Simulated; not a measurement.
# CaV2Si2, a composed functional: a self-consistent calculation at fixed positions

Program: an electronic-structure code (development build), plane waves with its own PAW datasets. The cell is a known structure type with other elements put in, at an estimated volume. It was generated, and needn't be a real material.

## Input

Lengths are in Å, energies in eV and positions fractional. Keys for the starting density, mixing and convergence are left out.

```yaml
crystal:
  lattice:
    - [2.0628242, 3.57291251, 0.0]
    - [-2.0628242, 3.57291251, 0.0]
    - [0.0, 0.0, 7.1374731]
  atoms:
    - { symbol: Ca, position: [0.0, 0.0, 0.0] }
    - { symbol: V, position: [0.3333, 0.3334, 0.63] }
    - { symbol: V, position: [0.6667, 0.6666, 0.37] }
    - { symbol: Si, position: [0.3333, 0.3334, 0.27] }
    - { symbol: Si, position: [0.6667, 0.6666, 0.73] }
kpoints:
  mp_grid: { grid: [5, 5, 3], shift: [0.0, 0.0, 0.0] }
magnetization:
  spin_polarized: false
scf:
  occupations: { method: fermi_dirac }
  lower_state_search: "off"
hamiltonian:
  pseudopotentials: { kind: paw }
  xc: { exchange: r2scan, correlation: pbe }
basis:
  ecutwfc: 500
```

## Result

- Free energy: -8933.5782 eV per cell, -1786.7156 eV per atom (its zero depends on the PAW datasets)
- Energy extrapolated to zero smearing: -8933.5109 eV per cell
- Valence electrons: 44
- k-points at the start of the run: 24
- Spin: not polarised

Electrons near each atom are the smooth valence density's integral over a sphere (radii in Å: Ca 1.40, V 1.40, Si 1.40). The spheres may overlap, only waves up to 11 Å⁻¹ are summed, and the values aren't ionic charges.

| Atom | Electrons |
|---|---|
| Ca 1 | 8.41 |
| V 2 | 12.01 |
| V 3 | 12.01 |
| Si 4 | 3.55 |
| Si 5 | 3.55 |

Long-wave Fourier components of the smooth valence density, as its integral over the cell times exp(-iG·r), in electrons:

| h k l | d, Å | Re | Im |
|---|---|---|---|
| 0 0 1 | 7.138 | -8.35 | 0.00 |
| 0 1 0 | 3.573 | -4.60 | 0.00 |
| 1 0 0 | 3.573 | -4.59 | 0.00 |
| 1 1 0 | 3.573 | -4.59 | 0.00 |
| 0 0 2 | 3.569 | 1.95 | 0.00 |
| 0 1 1 | 3.195 | 20.6 | 0.00 |
| 0 1 -1 | 3.195 | 3.39 | 0.00 |
| 1 0 1 | 3.195 | 20.6 | 0.00 |
| 1 0 -1 | 3.195 | 3.38 | 0.00 |
| 1 1 1 | 3.195 | 3.38 | 0.00 |
| 1 1 -1 | 3.195 | 20.6 | 0.00 |
| 0 1 2 | 2.525 | -6.34 | 0.00 |
| 0 1 -2 | 2.525 | 17.9 | 0.00 |
| 1 1 2 | 2.525 | 17.9 | 0.00 |

This state isn't known to be the ground state.
